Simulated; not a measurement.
# NdAgRb2Cl6, PBE +U: a self-consistent calculation at fixed positions

Program: an electronic-structure code (development build), plane waves with its own PAW datasets. The cell is a known structure type with other elements put in, at an estimated volume. It was generated, and needn't be a real material.

## Input

Lengths are in Å, energies in eV and positions fractional. Keys for the starting density, mixing and convergence are left out.

```yaml
crystal:
  lattice:
    - [0.0, 5.53813854, 5.53813854]
    - [5.53813854, 0.0, 5.53813854]
    - [5.53813854, 5.53813854, 0.0]
  atoms:
    - { symbol: Nd, position: [0.0, 0.0, 0.0], spin: 3.0 }
    - { symbol: Ag, position: [0.5, 0.5, 0.5] }
    - { symbol: Rb, position: [0.25, 0.25, 0.25] }
    - { symbol: Rb, position: [0.75, 0.75, 0.75] }
    - { symbol: Cl, position: [0.748278368, 0.251721632, 0.251721632] }
    - { symbol: Cl, position: [0.251721632, 0.748278368, 0.748278368] }
    - { symbol: Cl, position: [0.251721632, 0.748278368, 0.251721632] }
    - { symbol: Cl, position: [0.748278368, 0.251721632, 0.748278368] }
    - { symbol: Cl, position: [0.251721632, 0.251721632, 0.748278368] }
    - { symbol: Cl, position: [0.748278368, 0.748278368, 0.251721632] }
kpoints:
  mp_grid: { grid: [3, 3, 3], shift: [0.0, 0.0, 0.0] }
magnetization:
  spin_polarized: true
scf:
  occupations: { method: gaussian, width: 0.0814 }
hamiltonian:
  pseudopotentials: { kind: paw }
  xc: pbe
  hubbard:
    sites: [{ species: Nd, l: f, u_eff: 2.6 }]
    projectors: all-electron-ortho-atomic
basis:
  ecutwfc: 420
```

## Result

- Free energy: -27950.6508 eV per cell, -2795.0651 eV per atom (its zero depends on the PAW datasets)
- Energy extrapolated to zero smearing: -27950.6508 eV per cell
- Valence electrons: 93
- k-points at the start of the run: 4
- Spin: collinear
- Total spin moment of the cell: about 3.0 μB

Electrons near each atom are the smooth valence density's integral over a sphere (radii in Å: Nd 1.40, Ag 1.40, Rb 1.40, Cl 1.28). The spheres may overlap, only waves up to 11 Å⁻¹ are summed, and the values aren't ionic charges. The spin moments are the program's own, from other spheres that don't overlap.

| Atom | Electrons | Spin moment, μB |
|---|---|---|
| Nd 1 | 11.37 | 3.01 |
| Ag 2 | 17.84 | -0.02 |
| Rb 3 | 7.42 | 0.00 |
| Rb 4 | 7.42 | 0.00 |
| Cl 5 | 6.21 | -0.01 |
| Cl 6 | 6.21 | -0.01 |
| Cl 7 | 6.21 | -0.01 |
| Cl 8 | 6.21 | -0.01 |
| Cl 9 | 6.21 | -0.01 |
| Cl 10 | 6.21 | -0.01 |

Eigenvalues of the Hubbard occupation matrices (spin up; spin down):

- Nd 1 4f: 0.00 0.05 0.05 0.05 0.99 0.99 0.99; 0.00 0.01 0.01 0.01 0.03 0.03 0.03

Long-wave Fourier components of the smooth valence density, as its integral over the cell times exp(-iG·r), in electrons:

| h k l | d, Å | Re | Im |
|---|---|---|---|
| 0 0 1 | 6.395 | -6.26 | 0.00 |
| 0 1 0 | 6.395 | -6.26 | 0.00 |
| 1 0 0 | 6.395 | -6.26 | 0.00 |
| 1 1 1 | 6.395 | -6.26 | 0.00 |
| 0 1 1 | 5.538 | 25.3 | 0.00 |
| 1 0 1 | 5.538 | 25.3 | 0.00 |
| 1 1 0 | 5.538 | 25.3 | 0.00 |
| 0 1 -1 | 3.916 | 24.5 | 0.00 |
| 1 0 -1 | 3.916 | 24.5 | 0.00 |
| 1 1 2 | 3.916 | 24.5 | 0.00 |
| 1 2 1 | 3.916 | 24.5 | 0.00 |
| 1 -1 0 | 3.916 | 24.5 | 0.00 |
| 2 1 1 | 3.916 | 24.5 | 0.00 |
| 0 1 2 | 3.340 | -6.15 | 0.00 |

This state isn't known to be the ground state. An open f shell has many self-consistent states, and a run often ends in a higher one.
